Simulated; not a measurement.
# SnMg2, PBE: a self-consistent calculation at fixed positions

Program: an electronic-structure code (development build), plane waves with its own PAW datasets. The cell matches entry 1537878 of the Crystallography Open Database, at 1.026 times its volume per atom.

## Input

Lengths are in Å, energies in eV and positions fractional. Keys for the starting density, mixing and convergence are left out.

```yaml
crystal:
  lattice:
    - [0.0, 3.408457, 3.408457]
    - [3.408457, 0.0, 3.408457]
    - [3.408457, 3.408457, 0.0]
  atoms:
    - { symbol: Sn, position: [0.0, 0.0, 0.0] }
    - { symbol: Mg, position: [0.25, 0.25, 0.25] }
    - { symbol: Mg, position: [0.75, 0.75, 0.75] }
kpoints:
  mp_grid: { grid: [5, 5, 5], shift: [0.0, 0.0, 0.0] }
magnetization:
  spin_polarized: false
scf:
  occupations: { method: fermi_dirac, width: 0.0249 }
  lower_state_search: "off"
hamiltonian:
  pseudopotentials: { kind: paw }
  xc: pbe
basis:
  ecutwfc: 420
```

## Result

- Free energy: -9872.3209 eV per cell, -3290.7736 eV per atom (its zero depends on the PAW datasets)
- Energy extrapolated to zero smearing: -9872.3200 eV per cell
- Valence electrons: 34
- k-points at the start of the run: 10
- Spin: not polarised

Electrons near each atom are the smooth valence density's integral over a sphere (radii in Å: Sn 1.40, Mg 1.40). The spheres may overlap, only waves up to 11 Å⁻¹ are summed, and the values aren't ionic charges.

| Atom | Electrons |
|---|---|
| Sn 1 | 12.40 |
| Mg 2 | 8.84 |
| Mg 3 | 8.84 |

Long-wave Fourier components of the smooth valence density, as its integral over the cell times exp(-iG·r), in electrons:

| h k l | d, Å | Re | Im |
|---|---|---|---|
| 0 1 0 | 3.936 | 10.0 | 0.00 |
| 1 0 0 | 3.936 | 10.0 | 0.00 |
| 1 1 1 | 3.936 | 10.0 | 0.00 |
| 0 0 1 | 3.936 | 10.0 | 0.00 |
| 0 1 1 | 3.409 | -5.78 | 0.00 |
| 1 0 1 | 3.409 | -5.78 | 0.00 |
| 1 1 0 | 3.409 | -5.78 | 0.00 |
| 1 1 2 | 2.410 | 19.2 | 0.00 |
| 1 2 1 | 2.410 | 19.2 | 0.00 |
| 1 -1 0 | 2.410 | 19.2 | 0.00 |
| 2 1 1 | 2.410 | 19.2 | 0.00 |
| 0 1 -1 | 2.410 | 19.2 | 0.00 |
| 1 0 -1 | 2.410 | 19.2 | 0.00 |
| 0 1 2 | 2.055 | 5.28 | 0.00 |

This state isn't known to be the ground state.
